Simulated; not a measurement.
# Si2Ba, a composed functional: a self-consistent calculation at fixed positions

Program: an electronic-structure code (development build), plane waves with its own PAW datasets. The cell is a crystal's, with a point defect. It was generated, and needn't be a real material.

## Input

Lengths are in Å, energies in eV and positions fractional. Keys for the starting density, mixing and convergence are left out.

```yaml
crystal:
  lattice:
    - [5.06246, 0.010701, -0.003378]
    - [2.518492, -5.879643, -0.071222]
    - [0.002742, -0.047417, -4.096547]
  atoms:
    - { symbol: Si, position: [0.562534, 0.881575, 0.215973] }
    - { symbol: Si, position: [0.423153, 0.123473, 0.746286] }
    - { symbol: Ba, position: [0.862644, 0.267086, 0.227064] }
kpoints:
  mp_grid: { grid: [4, 3, 5], shift: [0.5, 0.0, 0.0] }
magnetization:
  spin_polarized: false
scf:
  occupations: { method: cold, width: 0.03 }
  lower_state_search: "off"
hamiltonian:
  pseudopotentials: { kind: paw }
  xc:
    exchange: { pbe: { weight: 1.0, kappa: 0.663, mu: 0.1242 } }
    correlation: lda
basis:
  ecutwfc: 420
```

## Result

- Free energy: -7181.5697 eV per cell, -2393.8566 eV per atom (its zero depends on the PAW datasets)
- Energy extrapolated to zero smearing: -7181.5697 eV per cell
- Valence electrons: 18
- k-points at the start of the run: 30
- Spin: not polarised

Electrons near each atom are the smooth valence density's integral over a sphere (radii in Å: Si 1.40, Ba 1.40). The spheres may overlap, only waves up to 11 Å⁻¹ are summed, and the values aren't ionic charges.

| Atom | Electrons |
|---|---|
| Si 1 | 3.09 |
| Si 2 | 3.21 |
| Ba 3 | 7.37 |

Long-wave Fourier components of the smooth valence density, as its integral over the cell times exp(-iG·r), in electrons:

| h k l | d, Å | Re | Im |
|---|---|---|---|
| 0 1 0 | 5.884 | 3.47 | -7.17 |
| 1 0 0 | 4.658 | -0.48 | 4.30 |
| 1 1 0 | 4.643 | -0.53 | -4.45 |
| 0 0 1 | 4.096 | 1.18 | -5.10 |
| 0 1 1 | 3.399 | -1.91 | 0.12 |
| 0 1 -1 | 3.325 | 2.26 | -0.83 |
| 1 -1 0 | 3.107 | -3.82 | 1.97 |
| 1 2 0 | 3.094 | -3.95 | -2.17 |
| 1 0 -1 | 3.088 | -3.71 | 2.79 |
| 1 1 1 | 3.088 | -3.30 | -2.97 |
| 1 0 1 | 3.064 | 3.90 | -1.75 |
| 1 1 -1 | 3.056 | 3.52 | 1.97 |
| 0 2 0 | 2.942 | -3.29 | 0.48 |
| 2 1 0 | 2.531 | 3.45 | 0.18 |

This state isn't known to be the ground state.
